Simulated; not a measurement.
# K4N4C4S4, PBE: a self-consistent calculation at fixed positions

Program: an electronic-structure code (development build), plane waves with its own PAW datasets. The cell is a slab in vacuum. It was generated, and needn't be a real material.

## Input

Lengths are in Å, energies in eV and positions fractional. Keys for the starting density, mixing and convergence are left out.

```yaml
crystal:
  lattice:
    - [6.59921, 0.0, 0.0]
    - [0.362501, -7.510103, 0.0]
    - [0.0, 0.0, 17.172661]
  atoms:
    - { symbol: K, position: [0.745711, 0.994212, 0.027399] }
    - { symbol: K, position: [0.27136, 0.484329, 0.245522] }
    - { symbol: K, position: [0.263317, 0.989628, 0.243903] }
    - { symbol: K, position: [0.74988, 0.496518, 0.029365] }
    - { symbol: "N", position: [0.443601, 0.239955, 0.356027] }
    - { symbol: "N", position: [0.930074, 0.22302, 0.29556] }
    - { symbol: "N", position: [0.138187, 0.740093, 0.354265] }
    - { symbol: "N", position: [0.638149, 0.736426, 0.300358] }
    - { symbol: C, position: [0.289914, 0.248797, 0.027135] }
    - { symbol: C, position: [0.803782, 0.247646, 0.251413] }
    - { symbol: C, position: [0.217926, 0.749648, 0.018066] }
    - { symbol: C, position: [0.747751, 0.747924, 0.251043] }
    - { symbol: S, position: [0.11258, 0.247884, 0.089226] }
    - { symbol: S, position: [0.626939, 0.247415, 0.180644] }
    - { symbol: S, position: [0.42377, 0.730186, 0.090202] }
    - { symbol: S, position: [0.926345, 0.737502, 0.177169] }
kpoints:
  mp_grid: { grid: [3, 3, 1], shift: [0.0, 0.5, 0.0] }
magnetization:
  spin_polarized: false
scf:
  occupations: { method: fermi_dirac }
  lower_state_search: "off"
hamiltonian:
  pseudopotentials: { kind: paw }
  xc: pbe
basis:
  ecutwfc: 420
```

## Result

- Free energy: -12282.2214 eV per cell, -767.6388 eV per atom (its zero depends on the PAW datasets)
- Energy extrapolated to zero smearing: -12281.7211 eV per cell
- Valence electrons: 96
- k-points at the start of the run: 5
- Spin: not polarised

Electrons near each atom are the smooth valence density's integral over a sphere (radii in Å: K 1.40, N 1.02, C 1.06, S 1.32). The spheres may overlap, only waves up to 11 Å⁻¹ are summed, and the values aren't ionic charges.

| Atom | Electrons |
|---|---|
| K 1 | 7.81 |
| K 2 | 7.85 |
| K 3 | 7.83 |
| K 4 | 7.83 |
| N 5 | 4.12 |
| N 6 | 5.34 |
| N 7 | 4.13 |
| N 8 | 5.37 |
| C 9 | 3.65 |
| C 10 | 4.93 |
| C 11 | 3.27 |
| C 12 | 4.94 |
| S 13 | 5.68 |
| S 14 | 5.59 |
| S 15 | 5.33 |
| S 16 | 5.51 |

Long-wave Fourier components of the smooth valence density, as the integral over the cell of the density times exp(-iG·r), in electrons:

| h k l | d, Å | Re | Im |
|---|---|---|---|
| 0 0 1 | 17.173 | 31.1 | -63.8 |
| 0 0 2 | 8.586 | -13.6 | -12.3 |
| 0 1 0 | 7.510 | -0.48 | -0.01 |
| 0 1 1 | 6.881 | -1.03 | 0.45 |
| 0 1 -1 | 6.881 | -0.24 | -0.11 |
| 1 0 0 | 6.591 | -0.82 | 0.36 |
| 1 0 1 | 6.154 | -2.74 | 6.49 |
| 1 0 -1 | 6.154 | 2.87 | 6.41 |
| 0 0 3 | 5.724 | 22.3 | 5.44 |
| 0 1 2 | 5.653 | -0.69 | 1.54 |
| 0 1 -2 | 5.653 | 0.06 | -0.33 |
| 1 0 2 | 5.229 | 2.37 | 5.27 |
| 1 0 -2 | 5.229 | -5.07 | 6.63 |
| 1 1 0 | 5.077 | 1.07 | 0.67 |

This state isn't known to be the ground state.
